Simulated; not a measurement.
# In2Sb2O4Cl2, PBE: a self-consistent calculation at fixed positions

Program: an electronic-structure code (development build), plane waves with its own PAW datasets. The cell is disordered. It was generated, and needn't be a real material.

## Input

Lengths are in Å, energies in eV and positions fractional. Keys for the starting density, mixing and convergence are left out.

```yaml
crystal:
  lattice:
    - [5.202659, -0.63291, 3.591388]
    - [0.242442, 6.52066, -0.545534]
    - [-1.213789, -0.696875, 4.698487]
  atoms:
    - { symbol: In, position: [0.45895, 0.719733, 0.24403] }
    - { symbol: In, position: [0.782812, 0.748454, 0.597606] }
    - { symbol: Sb, position: [0.100515, 0.374182, 0.210039] }
    - { symbol: Sb, position: [0.798256, 0.36978, 0.852456] }
    - { symbol: O, position: [0.134715, 0.982461, 0.422338] }
    - { symbol: O, position: [0.985093, 0.046609, 0.87693] }
    - { symbol: O, position: [0.553882, 0.401709, 0.426737] }
    - { symbol: O, position: [0.204345, 0.862554, 0.930395] }
    - { symbol: Cl, position: [0.729049, 0.087657, 0.357034] }
    - { symbol: Cl, position: [0.447473, 0.108042, 0.097471] }
kpoints:
  mp_grid: { grid: [3, 3, 4], shift: [0.5, 0.5, 0.0] }
magnetization:
  spin_polarized: false
scf:
  occupations: { method: fermi_dirac }
  lower_state_search: "off"
hamiltonian:
  pseudopotentials: { kind: paw }
  xc: pbe
basis:
  ecutwfc: 420
```

## Result

- Free energy: -28578.3476 eV per cell, -2857.8348 eV per atom (its zero depends on the PAW datasets)
- Energy extrapolated to zero smearing: -28578.2282 eV per cell
- Valence electrons: 94
- k-points at the start of the run: 19
- Spin: not polarised

Electrons near each atom are the smooth valence density's integral over a sphere (radii in Å: In 1.40, Sb 1.40, O 0.95, Cl 1.28). The spheres may overlap, only waves up to 11 Å⁻¹ are summed, and the values aren't ionic charges.

| Atom | Electrons |
|---|---|
| In 1 | 11.27 |
| In 2 | 11.27 |
| Sb 3 | 12.87 |
| Sb 4 | 12.88 |
| O 5 | 5.30 |
| O 6 | 5.31 |
| O 7 | 5.37 |
| O 8 | 5.25 |
| Cl 9 | 6.21 |
| Cl 10 | 6.15 |

Long-wave Fourier components of the smooth valence density, as its integral over the cell times exp(-iG·r), in electrons:

| h k l | d, Å | Re | Im |
|---|---|---|---|
| 0 1 0 | 6.367 | -0.44 | -3.33 |
| 1 0 0 | 5.940 | 4.90 | 9.21 |
| 0 0 1 | 4.490 | 2.02 | -11.8 |
| 1 -1 0 | 4.428 | -0.79 | 2.46 |
| 1 0 1 | 4.359 | -13.8 | 2.59 |
| 1 1 0 | 4.263 | 5.34 | -17.1 |
| 0 1 -1 | 4.083 | 2.56 | -12.2 |
| 1 -1 1 | 4.049 | 3.42 | 3.98 |
| 0 1 1 | 3.361 | -2.17 | -6.33 |
| 1 1 1 | 3.269 | 4.22 | -1.92 |
| 0 2 0 | 3.183 | -4.26 | 15.6 |
| 1 0 -1 | 3.112 | 20.4 | -17.4 |
| 2 0 1 | 2.984 | -8.83 | -12.1 |
| 2 0 0 | 2.970 | -1.95 | -4.08 |

This state isn't known to be the ground state.
